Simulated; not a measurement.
# Cd2Se4O10, PBE: a self-consistent calculation at fixed positions

Program: an electronic-structure code (development build), plane waves with its own PAW datasets. The cell is strained, with displaced atoms. It was generated, and needn't be a real material.

## Input

Lengths are in Å, energies in eV and positions fractional. Keys for the starting density, mixing and convergence are left out.

```yaml
crystal:
  lattice:
    - [3.989369, 5.710104, -0.027009]
    - [4.022882, -5.733861, 0.123472]
    - [2.886023, 0.060995, -5.27274]
  atoms:
    - { symbol: Cd, position: [0.583295, 0.417494, 0.751584] }
    - { symbol: Cd, position: [0.402516, 0.573975, 0.26354] }
    - { symbol: Se, position: [0.297666, 0.994076, 0.378311] }
    - { symbol: Se, position: [0.998606, 0.717563, 0.113043] }
    - { symbol: Se, position: [0.714472, 0.002143, 0.619261] }
    - { symbol: Se, position: [0.007988, 0.28328, 0.913048] }
    - { symbol: O, position: [0.493102, 0.925424, 0.255642] }
    - { symbol: O, position: [0.077851, 0.524836, 0.221273] }
    - { symbol: O, position: [0.531322, 0.0837, 0.732713] }
    - { symbol: O, position: [0.923089, 0.473801, 0.781667] }
    - { symbol: O, position: [0.415405, 0.290983, 0.151167] }
    - { symbol: O, position: [0.722277, 0.598886, 0.33393] }
    - { symbol: O, position: [0.602539, 0.715782, 0.81177] }
    - { symbol: O, position: [0.26562, 0.400024, 0.67656] }
    - { symbol: O, position: [0.084482, 0.917041, 0.256324] }
    - { symbol: O, position: [0.906079, 0.080605, 0.75845] }
kpoints:
  mp_grid: { grid: [3, 3, 4], shift: [0.0, 0.5, 0.0] }
magnetization:
  spin_polarized: false
scf:
  occupations: { method: fermi_dirac }
  lower_state_search: "off"
hamiltonian:
  pseudopotentials: { kind: paw }
  xc: pbe
basis:
  ecutwfc: 420
```

## Result

- Free energy: -44047.7698 eV per cell, -2752.9856 eV per atom (its zero depends on the PAW datasets)
- Energy extrapolated to zero smearing: -44047.7698 eV per cell
- Valence electrons: 164
- k-points at the start of the run: 19
- Spin: not polarised

Electrons near each atom are the smooth valence density's integral over a sphere (radii in Å: Cd 1.40, Se 1.40, O 0.95). The spheres may overlap, only waves up to 11 Å⁻¹ are summed, and the values aren't ionic charges.

| Atom | Electrons |
|---|---|
| Cd 1 | 18.78 |
| Cd 2 | 18.66 |
| Se 3 | 16.12 |
| Se 4 | 16.27 |
| Se 5 | 16.57 |
| Se 6 | 16.07 |
| O 7 | 5.77 |
| O 8 | 5.73 |
| O 9 | 5.82 |
| O 10 | 5.66 |
| O 11 | 5.62 |
| O 12 | 5.71 |
| O 13 | 5.68 |
| O 14 | 5.76 |
| O 15 | 5.73 |
| O 16 | 5.73 |

Long-wave Fourier components of the smooth valence density, as its integral over the cell times exp(-iG·r), in electrons:

| h k l | d, Å | Re | Im |
|---|---|---|---|
| 0 1 0 | 6.065 | -12.3 | -0.75 |
| 1 0 0 | 5.970 | -11.7 | 0.04 |
| 1 -1 0 | 5.720 | 4.75 | 1.45 |
| 0 0 1 | 5.306 | 2.29 | -1.03 |
| 1 0 1 | 5.151 | -16.9 | -2.21 |
| 0 1 1 | 5.094 | 17.9 | -3.08 |
| 1 -1 1 | 3.942 | -17.3 | 1.27 |
| 1 1 1 | 3.910 | -1.79 | -0.17 |
| 1 -1 -1 | 3.840 | 17.3 | -2.71 |
| 1 1 0 | 3.537 | 4.61 | 3.63 |
| 0 1 -1 | 3.393 | -53.5 | -3.31 |
| 1 -2 0 | 3.382 | -30.0 | 0.41 |
| 1 0 -1 | 3.343 | 59.0 | 1.21 |
| 2 -1 0 | 3.332 | -22.3 | 2.15 |

This state isn't known to be the ground state.
